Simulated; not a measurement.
# Zr4O8, PBEsol: a self-consistent calculation at fixed positions

Program: an electronic-structure code (development build), plane waves with its own PAW datasets. The cell is a slab in vacuum. It was generated, and needn't be a real material.

## Input

Lengths are in Å, energies in eV and positions fractional. Keys for the starting density, mixing and convergence are left out.

```yaml
crystal:
  lattice:
    - [5.285064, 0.0, 0.0]
    - [-0.266696, -5.25688, 0.0]
    - [0.0, 0.0, 20.98102252]
  atoms:
    - { symbol: Zr, position: [0.192529, 0.036532, 0.40621757] }
    - { symbol: Zr, position: [0.205176, 0.52811, 0.51250685] }
    - { symbol: Zr, position: [0.712691, 0.943643, 0.51029666] }
    - { symbol: Zr, position: [0.687155, 0.456337, 0.40601288] }
    - { symbol: O, position: [0.188315, 0.334124, 0.5927121] }
    - { symbol: O, position: [0.081685, 0.842973, 0.55498413] }
    - { symbol: O, position: [0.564211, 0.626277, 0.5558818] }
    - { symbol: O, position: [0.68224, 0.132081, 0.59398713] }
    - { symbol: O, position: [0.455242, 0.745384, 0.44429946] }
    - { symbol: O, position: [0.956856, 0.245876, 0.4719593] }
    - { symbol: O, position: [0.447394, 0.233895, 0.47199914] }
    - { symbol: O, position: [0.956243, 0.734265, 0.44629636] }
kpoints:
  mp_grid: { grid: [4, 4, 1], shift: [0.0, 0.5, 0.0] }
magnetization:
  spin_polarized: false
scf:
  occupations: { method: fermi_dirac }
hamiltonian:
  pseudopotentials: { kind: paw }
  xc: pbesol
basis:
  ecutwfc: 420
efield:
  axis: 3
  dipole_correction: true
```

## Result

- Free energy: -21002.0440 eV per cell, -1750.1703 eV per atom (its zero depends on the PAW datasets)
- Energy extrapolated to zero smearing: -21001.8226 eV per cell
- Valence electrons: 96
- k-points at the start of the run: 8
- Spin: not polarised

Electrons near each atom are the smooth valence density's integral over a sphere (radii in Å: Zr 1.40, O 0.95). The spheres may overlap, only waves up to 11 Å⁻¹ are summed, and the values aren't ionic charges.

| Atom | Electrons |
|---|---|
| Zr 1 | 9.97 |
| Zr 2 | 10.62 |
| Zr 3 | 10.44 |
| Zr 4 | 9.95 |
| O 5 | 5.33 |
| O 6 | 5.52 |
| O 7 | 5.53 |
| O 8 | 5.30 |
| O 9 | 5.72 |
| O 10 | 5.73 |
| O 11 | 5.70 |
| O 12 | 5.74 |

Long-wave Fourier components of the smooth valence density, as its integral over the cell times exp(-iG·r), in electrons:

| h k l | d, Å | Re | Im |
|---|---|---|---|
| 0 0 1 | 20.981 | -87.1 | -6.61 |
| 0 0 2 | 10.491 | 63.9 | 10.2 |
| 0 0 3 | 6.994 | -35.0 | -9.90 |
| 1 0 0 | 5.278 | -0.25 | -1.01 |
| 0 1 0 | 5.257 | -0.22 | -0.13 |
| 0 0 4 | 5.245 | 9.38 | 7.04 |
| 1 0 1 | 5.119 | 0.26 | 0.99 |
| 1 0 -1 | 5.119 | -0.05 | 0.90 |
| 0 1 1 | 5.099 | 1.05 | -1.04 |
| 0 1 -1 | 5.099 | -0.43 | -1.35 |
| 1 0 2 | 4.715 | -0.07 | -0.83 |
| 1 0 -2 | 4.715 | 0.58 | -0.71 |
| 0 1 2 | 4.700 | -1.45 | 4.13 |
| 0 1 -2 | 4.700 | 0.44 | 4.42 |

This state isn't known to be the ground state.
